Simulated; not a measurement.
# BrHf2, PBE: a self-consistent calculation at fixed positions

Program: an electronic-structure code (development build), plane waves with its own PAW datasets. The cell is a known structure type with other elements put in, then strained and with its atoms displaced. It was generated, and needn't be a real material.

## Input

Lengths are in Å, energies in eV and positions fractional. Keys for the starting density, mixing and convergence are left out.

```yaml
crystal:
  lattice:
    - [0.033003, 3.315212, 3.146052]
    - [3.265265, -0.015396, 3.194451]
    - [3.122114, 3.220461, 0.127754]
  atoms:
    - { symbol: Br, position: [0.001646, 0.008047, 0.992565] }
    - { symbol: Hf, position: [0.249057, 0.244894, 0.258149] }
    - { symbol: Hf, position: [0.75225, 0.741693, 0.74412] }
kpoints:
  mp_grid: { grid: [5, 5, 5], shift: [0.0, 0.0, 0.5] }
magnetization:
  spin_polarized: false
scf:
  occupations: { method: fermi_dirac, width: 0.0498 }
  lower_state_search: "off"
hamiltonian:
  pseudopotentials: { kind: paw }
  xc: pbe
basis:
  ecutwfc: 420
```

## Result

- Free energy: -34224.0426 eV per cell, -11408.0142 eV per atom (its zero depends on the PAW datasets)
- Energy extrapolated to zero smearing: -34224.0331 eV per cell
- Valence electrons: 59
- k-points at the start of the run: 63
- Spin: not polarised

Electrons near each atom are the smooth valence density's integral over a sphere (radii in Å: Br 1.40, Hf 1.40). The spheres may overlap, only waves up to 11 Å⁻¹ are summed, and the values aren't ionic charges.

| Atom | Electrons |
|---|---|
| Br 1 | 6.49 |
| Hf 2 | 24.10 |
| Hf 3 | 24.08 |

Long-wave Fourier components of the smooth valence density, as its integral over the cell times exp(-iG·r), in electrons:

| h k l | d, Å | Re | Im |
|---|---|---|---|
| 0 1 0 | 3.756 | 3.35 | -0.21 |
| 1 1 1 | 3.735 | 5.48 | 0.00 |
| 1 0 0 | 3.675 | 4.05 | -0.04 |
| 0 0 1 | 3.535 | 1.74 | 0.18 |
| 1 0 1 | 3.273 | -33.5 | 0.54 |
| 0 1 1 | 3.172 | -32.9 | -1.28 |
| 1 1 0 | 3.102 | -32.5 | -1.54 |
| 1 -1 0 | 2.319 | 29.8 | -1.25 |
| 1 2 1 | 2.283 | 29.2 | 1.94 |
| 2 1 1 | 2.282 | 29.3 | 0.71 |
| 1 1 2 | 2.239 | 28.6 | 0.69 |
| 0 1 -1 | 2.223 | 28.4 | 1.21 |
| 1 0 -1 | 2.158 | 27.4 | 0.02 |
| 2 0 1 | 1.981 | 1.26 | 0.02 |

This state isn't known to be the ground state.
